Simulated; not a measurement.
# NCH5, r2SCAN: a self-consistent calculation at fixed positions

Program: an electronic-structure code (development build), plane waves with its own PAW datasets. The system is an isolated atom, molecule or cluster in a periodic box.

## Input

Lengths are in Å, energies in eV and positions fractional. Keys for the starting density, mixing and convergence are left out.

```yaml
crystal:
  lattice:
    - [10.855634, 0.0, 0.0]
    - [0.0, 11.852674, 0.0]
    - [0.0, 0.0, 11.279933]
  atoms:
    - { symbol: "N", position: [0.421686747, 0.455851212, 0.500532862] }
    - { symbol: C, position: [0.491291174, 0.56184983, 0.472368938] }
    - { symbol: H, position: [0.45327614, 0.38621468, 0.457550149] }
    - { symbol: H, position: [0.44444732, 0.433622592, 0.59417518] }
    - { symbol: H, position: [0.446029181, 0.600979924, 0.40582482] }
    - { symbol: H, position: [0.491623887, 0.61378532, 0.553596258] }
    - { symbol: H, position: [0.578313253, 0.537038531, 0.444234608] }
kpoints:
  mp_grid: { grid: [1, 1, 1], shift: [0.0, 0.0, 0.0] }
magnetization:
  spin_polarized: false
scf:
  occupations: { method: gaussian, width: 0.0143 }
  lower_state_search: "off"
hamiltonian:
  pseudopotentials: { kind: paw }
  xc: r2scan
basis:
  ecutwfc: 500
```

## Result

- Free energy: -716.7767 eV per cell, -102.3967 eV per atom (its zero depends on the PAW datasets)
- Energy extrapolated to zero smearing: -716.7767 eV per cell
- Valence electrons: 14
- k-points at the start of the run: 1
- Spin: not polarised

Electrons near each atom are the smooth valence density's integral over a sphere (radii in Å: N 1.02, C 1.06, H 0.66). The spheres may overlap, only waves up to 11 Å⁻¹ are summed, and the values aren't ionic charges.

| Atom | Electrons |
|---|---|
| N 1 | 5.34 |
| C 2 | 4.77 |
| H 3 | 0.97 |
| H 4 | 0.82 |
| H 5 | 1.00 |
| H 6 | 0.87 |
| H 7 | 0.96 |

Long-wave Fourier components of the smooth valence density, as its integral over the cell times exp(-iG·r), in electrons:

| h k l | d, Å | Re | Im |
|---|---|---|---|
| 0 1 0 | 11.853 | -12.4 | 0.55 |
| 0 0 1 | 11.280 | -13.1 | -0.93 |
| 1 0 0 | 10.856 | -12.6 | -3.15 |
| 0 1 1 | 8.171 | 12.1 | 0.37 |
| 0 1 -1 | 8.171 | 11.1 | -1.25 |
| 1 1 0 | 8.005 | 10.3 | 2.12 |
| 1 -1 0 | 8.005 | 11.8 | 3.51 |
| 1 0 1 | 7.822 | 11.8 | 3.82 |
| 1 0 -1 | 7.822 | 11.7 | 2.11 |
| 1 1 1 | 6.528 | -10.1 | -2.91 |
| 1 1 -1 | 6.528 | -9.09 | -1.25 |
| 1 -1 1 | 6.528 | -10.8 | -3.91 |
| 1 -1 -1 | 6.528 | -11.5 | -2.58 |
| 0 2 0 | 5.926 | 8.35 | -0.66 |

This state isn't known to be the ground state.
